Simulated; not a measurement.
# MnSr7F16, PBE: a self-consistent calculation at fixed positions

Program: an electronic-structure code (development build), plane waves with its own PAW datasets. The cell is a crystal's, with a point defect. It was generated, and needn't be a real material.

## Input

Lengths are in Å, energies in eV and positions fractional. Keys for the starting density, mixing and convergence are left out.

```yaml
crystal:
  lattice:
    - [0.0, 5.79562364, 5.79562364]
    - [5.79562364, 0.0, 5.79562364]
    - [5.79562364, 5.79562364, 0.0]
  atoms:
    - { symbol: Mn, position: [0.0, 0.0, 0.0], spin: 4.0 }
    - { symbol: Sr, position: [0.0, 0.0, 0.5] }
    - { symbol: Sr, position: [0.0, 0.5, 0.0] }
    - { symbol: Sr, position: [0.0, 0.5, 0.5] }
    - { symbol: Sr, position: [0.5, 0.0, 0.0] }
    - { symbol: Sr, position: [0.5, 0.0, 0.5] }
    - { symbol: Sr, position: [0.5, 0.5, 0.0] }
    - { symbol: Sr, position: [0.5, 0.5, 0.5] }
    - { symbol: F, position: [0.125, 0.125, 0.125] }
    - { symbol: F, position: [0.125, 0.125, 0.625] }
    - { symbol: F, position: [0.125, 0.625, 0.125] }
    - { symbol: F, position: [0.125, 0.625, 0.625] }
    - { symbol: F, position: [0.625, 0.125, 0.125] }
    - { symbol: F, position: [0.625, 0.125, 0.625] }
    - { symbol: F, position: [0.625, 0.625, 0.125] }
    - { symbol: F, position: [0.625, 0.625, 0.625] }
    - { symbol: F, position: [0.375, 0.375, 0.375] }
    - { symbol: F, position: [0.375, 0.375, 0.875] }
    - { symbol: F, position: [0.375, 0.875, 0.375] }
    - { symbol: F, position: [0.375, 0.875, 0.875] }
    - { symbol: F, position: [0.875, 0.375, 0.375] }
    - { symbol: F, position: [0.875, 0.375, 0.875] }
    - { symbol: F, position: [0.875, 0.875, 0.375] }
    - { symbol: F, position: [0.875, 0.875, 0.875] }
kpoints:
  mp_grid: { grid: [3, 3, 3], shift: [0.0, 0.0, 0.0] }
magnetization:
  spin_polarized: true
scf:
  occupations: { method: fermi_dirac }
hamiltonian:
  pseudopotentials: { kind: paw }
  xc: pbe
basis:
  ecutwfc: 420
total_charge: 1
```

## Result

- Free energy: -41689.8110 eV per cell, -1737.0755 eV per atom (its zero depends on the PAW datasets)
- Energy extrapolated to zero smearing: -41689.6516 eV per cell
- Valence electrons: 196
- k-points at the start of the run: 4
- Spin: collinear
- Total spin moment of the cell: about 4.3 μB

Electrons near each atom are the smooth valence density's integral over a sphere (radii in Å: Mn 1.40, Sr 1.40, F 0.96). The spheres may overlap, only waves up to 11 Å⁻¹ are summed, and the values aren't ionic charges. The spin moments are the program's own, from other spheres that don't overlap.

| Atom | Electrons | Spin moment, μB |
|---|---|---|
| Mn 1 | 13.24 | 4.30 |
| Sr 2 | 8.04 | 0.00 |
| Sr 3 | 8.04 | 0.00 |
| Sr 4 | 8.04 | 0.00 |
| Sr 5 | 8.04 | 0.00 |
| Sr 6 | 8.04 | 0.00 |
| Sr 7 | 8.04 | 0.00 |
| Sr 8 | 8.04 | 0.00 |
| F 9 | 6.67 | -0.02 |
| F 10 | 6.67 | -0.02 |
| F 11 | 6.67 | -0.02 |
| F 12 | 6.70 | -0.02 |
| F 13 | 6.67 | -0.02 |
| F 14 | 6.70 | -0.02 |
| F 15 | 6.70 | -0.02 |
| F 16 | 6.70 | -0.02 |
| F 17 | 6.70 | -0.02 |
| F 18 | 6.70 | -0.02 |
| F 19 | 6.70 | -0.02 |
| F 20 | 6.67 | -0.02 |
| F 21 | 6.70 | -0.02 |
| F 22 | 6.67 | -0.02 |
| F 23 | 6.67 | -0.02 |
| F 24 | 6.67 | -0.02 |

Long-wave Fourier components of the smooth valence density, as its integral over the cell times exp(-iG·r), in electrons:

| h k l | d, Å | Re | Im |
|---|---|---|---|
| 0 0 1 | 6.692 | 5.17 | 0.00 |
| 0 1 0 | 6.692 | 5.17 | 0.00 |
| 1 0 0 | 6.692 | 5.17 | 0.00 |
| 1 1 1 | 6.692 | 5.17 | 0.00 |
| 0 1 1 | 5.796 | 5.31 | 0.00 |
| 1 0 1 | 5.796 | 5.31 | 0.00 |
| 1 1 0 | 5.796 | 5.31 | 0.00 |
| 0 1 -1 | 4.098 | 5.36 | 0.00 |
| 1 0 -1 | 4.098 | 5.36 | 0.00 |
| 1 1 2 | 4.098 | 5.36 | 0.00 |
| 1 2 1 | 4.098 | 5.36 | 0.00 |
| 1 -1 0 | 4.098 | 5.36 | 0.00 |
| 2 1 1 | 4.098 | 5.36 | 0.00 |
| 0 1 2 | 3.495 | 5.51 | 0.00 |

This state isn't known to be the ground state.
